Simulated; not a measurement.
# SrHfO3, r2SCAN: a self-consistent calculation at fixed positions

Program: an electronic-structure code (development build), plane waves with its own PAW datasets. The cell is strained, with displaced atoms. It was generated, and needn't be a real material.

## Input

Lengths are in Å, energies in eV and positions fractional. Keys for the starting density, mixing and convergence are left out.

```yaml
crystal:
  lattice:
    - [4.037865, 0.004007, 0.071715]
    - [0.004007, 4.053407, -0.039239]
    - [0.071715, -0.039239, 4.036307]
  atoms:
    - { symbol: Sr, position: [0.9776, 0.022712, 0.93113] }
    - { symbol: Hf, position: [0.535847, 0.470028, 0.475122] }
    - { symbol: O, position: [0.484202, 0.480482, 0.013756] }
    - { symbol: O, position: [0.031447, 0.499963, 0.500935] }
    - { symbol: O, position: [0.469314, 0.01722, 0.51267] }
kpoints:
  mp_grid: { grid: [5, 5, 5], shift: [0.0, 0.0, 0.0] }
magnetization:
  spin_polarized: false
scf:
  occupations: { method: tetrahedron }
  lower_state_search: "off"
hamiltonian:
  pseudopotentials: { kind: paw }
  xc: r2scan
basis:
  ecutwfc: 500
```

## Result

- Free energy: -21003.1894 eV per cell, -4200.6379 eV per atom (its zero depends on the PAW datasets)
- Valence electrons: 54
- k-points at the start of the run: 63
- Spin: not polarised

Electrons near each atom are the smooth valence density's integral over a sphere (radii in Å: Sr 1.40, Hf 1.40, O 0.95). The spheres may overlap, only waves up to 11 Å⁻¹ are summed, and the values aren't ionic charges.

| Atom | Electrons |
|---|---|
| Sr 1 | 8.03 |
| Hf 2 | 25.05 |
| O 3 | 5.86 |
| O 4 | 5.83 |
| O 5 | 5.87 |

Long-wave Fourier components of the smooth valence density, as the integral over the cell of the density times exp(-iG·r), in electrons:

| h k l | d, Å | Re | Im |
|---|---|---|---|
| 0 1 0 | 4.053 | -19.1 | -5.92 |
| 1 0 0 | 4.036 | -18.9 | 2.82 |
| 0 0 1 | 4.034 | -19.7 | -0.55 |
| 1 0 1 | 2.905 | 16.3 | 2.62 |
| 0 1 -1 | 2.887 | 16.3 | -2.65 |
| 1 1 0 | 2.863 | 16.8 | 0.84 |
| 1 -1 0 | 2.856 | 15.4 | -6.13 |
| 0 1 1 | 2.832 | 15.6 | 7.55 |
| 1 0 -1 | 2.804 | 15.1 | -6.25 |
| 1 -1 1 | 2.375 | -0.41 | 5.55 |
| 1 1 1 | 2.348 | -0.25 | -0.60 |
| 1 1 -1 | 2.322 | -0.30 | 2.45 |
| 1 -1 -1 | 2.289 | 1.77 | 8.08 |
| 0 2 0 | 2.026 | 23.1 | 3.95 |

This state isn't known to be the ground state.
